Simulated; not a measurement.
# C4In4Dy2, PBE: a self-consistent calculation at fixed positions

Program: an electronic-structure code (development build), plane waves with its own PAW datasets. The cell is a known structure type with other elements put in, then strained and with its atoms displaced. It was generated, and needn't be a real material.

## Input

Lengths are in Å, energies in eV and positions fractional. Keys for the starting density, mixing and convergence are left out.

```yaml
crystal:
  lattice:
    - [6.331161, -0.003658, 0.00158]
    - [-0.003658, 6.290014, 0.029209]
    - [0.001047, 0.019367, 4.188332]
  atoms:
    - { symbol: C, position: [0.168217, 0.6711, 0.499293] }
    - { symbol: C, position: [0.328998, 0.163961, 0.50565] }
    - { symbol: C, position: [0.837092, 0.329677, 0.506191] }
    - { symbol: C, position: [0.664511, 0.835247, 0.495068] }
    - { symbol: In, position: [0.366033, 0.867596, 0.498257] }
    - { symbol: In, position: [0.13481, 0.360683, 0.496071] }
    - { symbol: In, position: [0.635601, 0.138014, 0.495218] }
    - { symbol: In, position: [0.866354, 0.6387, 0.50596] }
    - { symbol: Dy, position: [0.00394, 0.006613, 0.997354] }
    - { symbol: Dy, position: [0.500113, 0.496868, 0.002372] }
kpoints:
  mp_grid: { grid: [3, 3, 4], shift: [0.5, 0.5, 0.0] }
magnetization:
  spin_polarized: false
scf:
  occupations: { method: fermi_dirac }
  lower_state_search: "off"
hamiltonian:
  pseudopotentials: { kind: paw }
  xc: pbe
basis:
  ecutwfc: 420
```

## Result

- Free energy: -44576.1708 eV per cell, -4457.6171 eV per atom (its zero depends on the PAW datasets)
- Energy extrapolated to zero smearing: -44575.3680 eV per cell
- Valence electrons: 108
- k-points at the start of the run: 19
- Spin: not polarised

Electrons near each atom are the smooth valence density's integral over a sphere (radii in Å: C 1.06, In 1.40, Dy 1.40). The spheres may overlap, only waves up to 11 Å⁻¹ are summed, and the values aren't ionic charges.

| Atom | Electrons |
|---|---|
| C 1 | 4.28 |
| C 2 | 4.36 |
| C 3 | 4.32 |
| C 4 | 4.31 |
| In 5 | 13.03 |
| In 6 | 12.95 |
| In 7 | 12.94 |
| In 8 | 12.85 |
| Dy 9 | 17.89 |
| Dy 10 | 17.88 |

Long-wave Fourier components of the smooth valence density, as its integral over the cell times exp(-iG·r), in electrons:

| h k l | d, Å | Re | Im |
|---|---|---|---|
| 1 0 0 | 6.331 | 0.15 | -0.54 |
| 0 1 0 | 6.290 | 0.65 | -1.34 |
| 1 -1 0 | 4.465 | 11.3 | -0.16 |
| 1 1 0 | 4.460 | 11.0 | -0.98 |
| 0 0 1 | 4.188 | -20.3 | -0.12 |
| 0 1 1 | 3.501 | -0.77 | -0.55 |
| 1 0 1 | 3.494 | -0.31 | 0.56 |
| 1 0 -1 | 3.492 | 0.10 | -1.04 |
| 0 1 -1 | 3.471 | -0.27 | -0.76 |
| 2 0 0 | 3.166 | 17.1 | -0.67 |
| 0 2 0 | 3.145 | 15.9 | -0.52 |
| 1 -1 -1 | 3.064 | 40.9 | -0.22 |
| 1 1 1 | 3.063 | 41.9 | -0.51 |
| 1 -1 1 | 3.045 | 41.9 | 0.31 |

This state isn't known to be the ground state.
